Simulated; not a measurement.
# Nb4Rh4Si4, r2SCAN: a self-consistent calculation at fixed positions

Program: an electronic-structure code (development build), plane waves with its own PAW datasets. The cell is a known structure type with other elements put in, then strained and with its atoms displaced. It was generated, and needn't be a real material.

## Input

Lengths are in Å, energies in eV and positions fractional. Keys for the starting density, mixing and convergence are left out.

```yaml
crystal:
  lattice:
    - [6.563412, -0.026758, -0.05432]
    - [-0.015932, 3.708514, 0.098283]
    - [-0.062327, 0.189408, 7.252674]
  atoms:
    - { symbol: Nb, position: [0.017087, 0.260349, 0.170137] }
    - { symbol: Nb, position: [0.45936, 0.767609, 0.663488] }
    - { symbol: Nb, position: [0.53885, 0.186702, 0.342689] }
    - { symbol: Nb, position: [0.950214, 0.772981, 0.8456] }
    - { symbol: Rh, position: [0.154882, 0.22307, 0.557249] }
    - { symbol: Rh, position: [0.350527, 0.74956, 0.070469] }
    - { symbol: Rh, position: [0.652628, 0.250459, 0.942072] }
    - { symbol: Rh, position: [0.844572, 0.776807, 0.434375] }
    - { symbol: Si, position: [0.773878, 0.242122, 0.625749] }
    - { symbol: Si, position: [0.729388, 0.742757, 0.148504] }
    - { symbol: Si, position: [0.262761, 0.237114, 0.877962] }
    - { symbol: Si, position: [0.23311, 0.720825, 0.376197] }
kpoints:
  mp_grid: { grid: [3, 5, 3], shift: [0.5, 0.0, 0.5] }
magnetization:
  spin_polarized: false
scf:
  occupations: { method: fermi_dirac, width: 0.0296 }
  lower_state_search: "off"
hamiltonian:
  pseudopotentials: { kind: paw }
  xc: r2scan
basis:
  ecutwfc: 500
```

## Result

- Free energy: -46481.4526 eV per cell, -3873.4544 eV per atom (its zero depends on the PAW datasets)
- Energy extrapolated to zero smearing: -46481.4485 eV per cell
- Valence electrons: 136
- k-points at the start of the run: 23
- Spin: not polarised

Electrons near each atom are the smooth valence density's integral over a sphere (radii in Å: Nb 1.40, Rh 1.40, Si 1.40). The spheres may overlap, only waves up to 11 Å⁻¹ are summed, and the values aren't ionic charges.

| Atom | Electrons |
|---|---|
| Nb 1 | 11.36 |
| Nb 2 | 11.35 |
| Nb 3 | 11.47 |
| Nb 4 | 11.34 |
| Rh 5 | 16.73 |
| Rh 6 | 16.66 |
| Rh 7 | 16.63 |
| Rh 8 | 16.86 |
| Si 9 | 4.08 |
| Si 10 | 4.30 |
| Si 11 | 3.97 |
| Si 12 | 4.17 |

Long-wave Fourier components of the smooth valence density, as the integral over the cell of the density times exp(-iG·r), in electrons:

| h k l | d, Å | Re | Im |
|---|---|---|---|
| 0 0 1 | 7.244 | -0.77 | -2.59 |
| 1 0 0 | 6.563 | -0.43 | 2.29 |
| 1 0 -1 | 4.904 | -10.9 | 2.17 |
| 1 0 1 | 4.824 | -9.47 | 1.10 |
| 0 1 0 | 3.705 | 8.83 | 0.51 |
| 0 0 2 | 3.622 | 20.0 | 0.64 |
| 0 1 1 | 3.371 | -8.26 | 0.14 |
| 2 0 0 | 3.281 | 4.94 | 3.05 |
| 1 -1 0 | 3.237 | -1.27 | 2.24 |
| 0 1 -1 | 3.230 | -2.19 | 0.37 |
| 1 1 0 | 3.216 | -0.52 | -0.19 |
| 1 0 -2 | 3.194 | 26.8 | -1.65 |
| 1 0 2 | 3.149 | -27.2 | 1.13 |
| 1 -1 -1 | 3.017 | -28.6 | -4.50 |

This state isn't known to be the ground state.
